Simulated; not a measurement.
# HgCu2I4, r2SCAN: a self-consistent calculation at fixed positions

Program: an electronic-structure code (development build), plane waves with its own PAW datasets. The cell matches entry 1010460 of the Crystallography Open Database, at 0.980 times its volume per atom.

## Input

Lengths are in Å, energies in eV and positions fractional. Keys for the starting density, mixing and convergence are left out.

```yaml
crystal:
  lattice:
    - [6.039584, 0.0, 0.0]
    - [0.0, 6.039584, 0.0]
    - [0.0, 0.0, 6.094218]
  atoms:
    - { symbol: Hg, position: [0.0, 0.0, 0.0] }
    - { symbol: Cu, position: [0.0, 0.5, 0.5] }
    - { symbol: Cu, position: [0.5, 0.0, 0.5] }
    - { symbol: I, position: [0.255, 0.255, 0.275] }
    - { symbol: I, position: [0.255, 0.745, 0.725] }
    - { symbol: I, position: [0.745, 0.745, 0.275] }
    - { symbol: I, position: [0.745, 0.255, 0.725] }
kpoints:
  mp_grid: { grid: [3, 3, 3], shift: [0.0, 0.0, 0.5] }
magnetization:
  spin_polarized: false
scf:
  occupations: { method: methfessel_paxton, width: 0.0627 }
  lower_state_search: "off"
hamiltonian:
  pseudopotentials: { kind: paw }
  xc: r2scan
basis:
  ecutwfc: 500
```

## Result

- Free energy: -57204.0169 eV per cell, -8172.0024 eV per atom (its zero depends on the PAW datasets)
- Energy extrapolated to zero smearing: -57204.0169 eV per cell
- Valence electrons: 126
- k-points at the start of the run: 6
- Spin: not polarised

Electrons near each atom are the smooth valence density's integral over a sphere (radii in Å: Hg 1.40, Cu 1.40, I 1.40). The spheres may overlap, only waves up to 11 Å⁻¹ are summed, and the values aren't ionic charges.

| Atom | Electrons |
|---|---|
| Hg 1 | 18.64 |
| Cu 2 | 18.61 |
| Cu 3 | 18.61 |
| I 4 | 15.22 |
| I 5 | 15.22 |
| I 6 | 15.22 |
| I 7 | 15.22 |

Long-wave Fourier components of the smooth valence density, as the integral over the cell of the density times exp(-iG·r), in electrons:

| h k l | d, Å | Re | Im |
|---|---|---|---|
| 0 0 1 | 6.094 | -26.9 | 0.00 |
| 0 1 0 | 6.040 | 15.6 | 0.00 |
| 1 0 0 | 6.040 | 15.6 | 0.00 |
| 0 1 1 | 4.290 | 15.7 | 0.00 |
| 0 1 -1 | 4.290 | 15.7 | 0.00 |
| 1 0 1 | 4.290 | 15.7 | 0.00 |
| 1 0 -1 | 4.290 | 15.7 | 0.00 |
| 1 1 0 | 4.271 | -17.3 | 0.00 |
| 1 -1 0 | 4.271 | -17.3 | 0.00 |
| 1 1 1 | 3.497 | 45.0 | 44.9 |
| 1 1 -1 | 3.497 | 45.0 | -44.9 |
| 1 -1 1 | 3.497 | 45.0 | -44.9 |
| 1 -1 -1 | 3.497 | 45.0 | 44.9 |
| 0 0 2 | 3.047 | 3.14 | 0.00 |

This state isn't known to be the ground state.
